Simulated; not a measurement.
# Cl6HfTe4, a composed functional: a self-consistent calculation at fixed positions

Program: an electronic-structure code (development build), plane waves with its own PAW datasets. The cell is strained, with displaced atoms. It was generated, and needn't be a real material.

## Input

Lengths are in Å, energies in eV and positions fractional. Keys for the starting density, mixing and convergence are left out.

```yaml
crystal:
  lattice:
    - [6.639552, 0.045447, -0.075039]
    - [0.659442, 6.715129, -0.026916]
    - [1.837766, 1.975264, 7.119066]
  atoms:
    - { symbol: Cl, position: [0.124346, 0.649924, 0.111923] }
    - { symbol: Cl, position: [0.871785, 0.348871, 0.886665] }
    - { symbol: Hf, position: [0.999629, 0.992689, 0.998494] }
    - { symbol: Cl, position: [0.213179, 0.028571, 0.692801] }
    - { symbol: Cl, position: [0.77603, 0.981776, 0.306653] }
    - { symbol: Cl, position: [0.271452, 0.127258, 0.086827] }
    - { symbol: Cl, position: [0.731427, 0.874397, 0.91381] }
    - { symbol: Te, position: [0.50476, 0.419871, 0.294209] }
    - { symbol: Te, position: [0.48869, 0.57913, 0.717083] }
    - { symbol: Te, position: [0.294196, 0.687717, 0.459723] }
    - { symbol: Te, position: [0.720233, 0.312851, 0.541326] }
kpoints:
  mp_grid: { grid: [3, 3, 3], shift: [0.0, 0.5, 0.5] }
magnetization:
  spin_polarized: false
scf:
  occupations: { method: gaussian, width: 0.0338 }
  lower_state_search: "off"
hamiltonian:
  pseudopotentials: { kind: paw }
  xc: { exchange: b88, correlation: none }
basis:
  ecutwfc: 420
```

## Result

- Free energy: -49736.9889 eV per cell, -4521.5444 eV per atom (its zero depends on the PAW datasets)
- Energy extrapolated to zero smearing: -49736.9889 eV per cell
- Valence electrons: 132
- k-points at the start of the run: 14
- Spin: not polarised

Electrons near each atom are the smooth valence density's integral over a sphere (radii in Å: Cl 1.28, Hf 1.40, Te 1.40). The spheres may overlap, only waves up to 11 Å⁻¹ are summed, and the values aren't ionic charges.

| Atom | Electrons |
|---|---|
| Cl 1 | 6.30 |
| Cl 2 | 6.28 |
| Hf 3 | 24.16 |
| Cl 4 | 6.28 |
| Cl 5 | 6.26 |
| Cl 6 | 6.27 |
| Cl 7 | 6.31 |
| Te 8 | 14.16 |
| Te 9 | 14.14 |
| Te 10 | 14.17 |
| Te 11 | 14.11 |

Long-wave Fourier components of the smooth valence density, as its integral over the cell times exp(-iG·r), in electrons:

| h k l | d, Å | Re | Im |
|---|---|---|---|
| 0 0 1 | 7.145 | 5.23 | 0.57 |
| 0 1 0 | 6.476 | 1.73 | 0.52 |
| 1 0 0 | 6.452 | -1.42 | -0.02 |
| 0 1 1 | 5.582 | 33.0 | 1.39 |
| 1 0 1 | 5.394 | 32.6 | 0.61 |
| 1 1 1 | 4.723 | 11.0 | 2.67 |
| 1 1 0 | 4.671 | 61.6 | 0.55 |
| 1 -1 0 | 4.476 | 21.8 | 0.40 |
| 1 0 -1 | 4.350 | 40.8 | -0.65 |
| 0 1 -1 | 4.273 | 35.0 | 1.50 |
| 1 -1 -1 | 3.852 | 34.0 | -1.90 |
| 1 -1 1 | 3.737 | 24.5 | -1.01 |
| 0 0 2 | 3.572 | 17.8 | 1.54 |
| 0 1 2 | 3.546 | 19.6 | 0.26 |

This state isn't known to be the ground state.
